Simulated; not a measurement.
# Cs2ScCl6Na, PBE: a self-consistent calculation at fixed positions

Program: an electronic-structure code (development build), plane waves with its own PAW datasets. The cell is a known structure type with other elements put in, then strained and with its atoms displaced. It was generated, and needn't be a real material.

## Input

Lengths are in Å, energies in eV and positions fractional. Keys for the starting density, mixing and convergence are left out.

```yaml
crystal:
  lattice:
    - [-0.044114, 5.137616, 5.120048]
    - [5.034837, -0.012977, 5.08891]
    - [5.020527, 5.092167, 0.001334]
  atoms:
    - { symbol: Cs, position: [0.749134, 0.755713, 0.744637] }
    - { symbol: Cs, position: [0.250181, 0.238589, 0.252608] }
    - { symbol: Sc, position: [0.496391, 0.503266, 0.501884] }
    - { symbol: Cl, position: [0.249002, 0.733255, 0.743673] }
    - { symbol: Cl, position: [0.731443, 0.283192, 0.752182] }
    - { symbol: Cl, position: [0.734808, 0.256635, 0.253454] }
    - { symbol: Cl, position: [0.267306, 0.725635, 0.265657] }
    - { symbol: Cl, position: [0.707855, 0.729074, 0.283979] }
    - { symbol: Cl, position: [0.277628, 0.266459, 0.723659] }
    - { symbol: Na, position: [0.000404, 0.009767, 0.989756] }
kpoints:
  mp_grid: { grid: [3, 3, 3], shift: [0.0, 0.0, 0.0] }
magnetization:
  spin_polarized: false
scf:
  occupations: { method: methfessel_paxton, width: 0.0413 }
  lower_state_search: "off"
hamiltonian:
  pseudopotentials: { kind: paw }
  xc: pbe
basis:
  ecutwfc: 420
```

## Result

- Free energy: -21460.7295 eV per cell, -2146.0729 eV per atom (its zero depends on the PAW datasets)
- Energy extrapolated to zero smearing: -21460.7295 eV per cell
- Valence electrons: 80
- k-points at the start of the run: 14
- Spin: not polarised

Electrons near each atom are the smooth valence density's integral over a sphere (radii in Å: Cs 1.40, Sc 1.40, Cl 1.28, Na 1.40). The spheres may overlap, only waves up to 11 Å⁻¹ are summed, and the values aren't ionic charges.

| Atom | Electrons |
|---|---|
| Cs 1 | 6.70 |
| Cs 2 | 6.70 |
| Sc 3 | 9.97 |
| Cl 4 | 6.30 |
| Cl 5 | 6.28 |
| Cl 6 | 6.28 |
| Cl 7 | 6.29 |
| Cl 8 | 6.33 |
| Cl 9 | 6.31 |
| Na 10 | 8.35 |

Long-wave Fourier components of the smooth valence density, as its integral over the cell times exp(-iG·r), in electrons:

| h k l | d, Å | Re | Im |
|---|---|---|---|
| 1 0 0 | 5.926 | -5.58 | -0.37 |
| 0 1 0 | 5.878 | -4.79 | -0.33 |
| 1 1 1 | 5.857 | -3.52 | -0.10 |
| 0 0 1 | 5.856 | -4.50 | 0.71 |
| 1 0 1 | 5.121 | 15.9 | 1.96 |
| 1 1 0 | 5.104 | 16.4 | -0.70 |
| 0 1 1 | 5.049 | 15.6 | -2.07 |
| 2 1 1 | 3.626 | 14.2 | 1.60 |
| 1 -1 0 | 3.616 | 14.0 | 0.47 |
| 0 1 -1 | 3.604 | 14.2 | -1.28 |
| 1 0 -1 | 3.600 | 14.3 | -0.69 |
| 1 2 1 | 3.579 | 13.7 | -2.72 |
| 1 1 2 | 3.575 | 13.6 | 1.02 |
| 2 0 1 | 3.100 | 0.19 | -0.10 |

This state isn't known to be the ground state.
